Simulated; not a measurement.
# O8Ba2La2Ti2, r2SCAN: a self-consistent calculation at fixed positions

Program: an electronic-structure code (development build), plane waves with its own PAW datasets. The cell is a known structure type with other elements put in, then strained and with its atoms displaced. It was generated, and needn't be a real material.

## Input

Lengths are in Å, energies in eV and positions fractional. Keys for the starting density, mixing and convergence are left out.

```yaml
crystal:
  lattice:
    - [4.008427, -0.059388, -0.036667]
    - [-0.059388, 4.006753, 0.075026]
    - [-0.129903, 0.265799, 13.879398]
  atoms:
    - { symbol: O, position: [0.992811, 0.997824, 0.241502] }
    - { symbol: O, position: [0.50153, 0.497751, 0.240957] }
    - { symbol: O, position: [0.492933, 0.494452, 0.75788] }
    - { symbol: O, position: [0.005473, 0.009963, 0.758735] }
    - { symbol: Ba, position: [0.00851, 0.505026, 0.58076] }
    - { symbol: Ba, position: [0.510975, 0.995626, 0.418795] }
    - { symbol: La, position: [0.999921, 0.489392, 0.891465] }
    - { symbol: La, position: [0.494767, 0.009398, 0.106417] }
    - { symbol: Ti, position: [0.999651, 0.50192, 0.275196] }
    - { symbol: Ti, position: [0.497979, 0.001002, 0.723609] }
    - { symbol: O, position: [0.014698, 0.504709, 0.076217] }
    - { symbol: O, position: [0.50775, 0.003599, 0.926822] }
    - { symbol: O, position: [0.005319, 0.501805, 0.403607] }
    - { symbol: O, position: [0.505493, 0.997379, 0.593478] }
kpoints:
  mp_grid: { grid: [5, 5, 2], shift: [0.0, 0.5, 0.5] }
magnetization:
  spin_polarized: false
scf:
  occupations: { method: fermi_dirac }
  lower_state_search: "off"
hamiltonian:
  pseudopotentials: { kind: paw }
  xc: r2scan
basis:
  ecutwfc: 500
```

## Result

- Free energy: -34039.0070 eV per cell, -2431.3576 eV per atom (its zero depends on the PAW datasets)
- Energy extrapolated to zero smearing: -34038.9171 eV per cell
- Valence electrons: 114
- k-points at the start of the run: 25
- Spin: not polarised

Electrons near each atom are the smooth valence density's integral over a sphere (radii in Å: O 0.95, Ba 1.40, La 1.40, Ti 1.40). The spheres may overlap, only waves up to 11 Å⁻¹ are summed, and the values aren't ionic charges.

| Atom | Electrons |
|---|---|
| O 1 | 5.69 |
| O 2 | 5.69 |
| O 3 | 5.69 |
| O 4 | 5.69 |
| Ba 5 | 7.49 |
| Ba 6 | 7.49 |
| La 7 | 8.01 |
| La 8 | 8.02 |
| Ti 9 | 11.66 |
| Ti 10 | 11.59 |
| O 11 | 5.57 |
| O 12 | 5.57 |
| O 13 | 5.78 |
| O 14 | 5.77 |

Long-wave Fourier components of the smooth valence density, as its integral over the cell times exp(-iG·r), in electrons:

| h k l | d, Å | Re | Im |
|---|---|---|---|
| 0 0 1 | 13.870 | -1.92 | -0.12 |
| 0 0 2 | 6.935 | -19.9 | -0.21 |
| 0 0 3 | 4.623 | 2.83 | -0.03 |
| 1 0 0 | 4.007 | -0.03 | -0.55 |
| 0 1 0 | 4.003 | 0.01 | -0.70 |
| 0 1 1 | 3.885 | 0.78 | 14.3 |
| 1 0 -1 | 3.868 | -0.46 | 14.8 |
| 1 0 1 | 3.831 | 0.48 | -15.6 |
| 0 1 -1 | 3.808 | -0.80 | -16.2 |
| 0 1 2 | 3.525 | 0.77 | -7.94 |
| 1 0 -2 | 3.496 | 0.40 | -8.55 |
| 0 0 4 | 3.468 | 9.05 | -0.12 |
| 1 0 2 | 3.443 | -1.31 | 8.64 |
| 0 1 -2 | 3.412 | 0.18 | 8.79 |

This state isn't known to be the ground state.
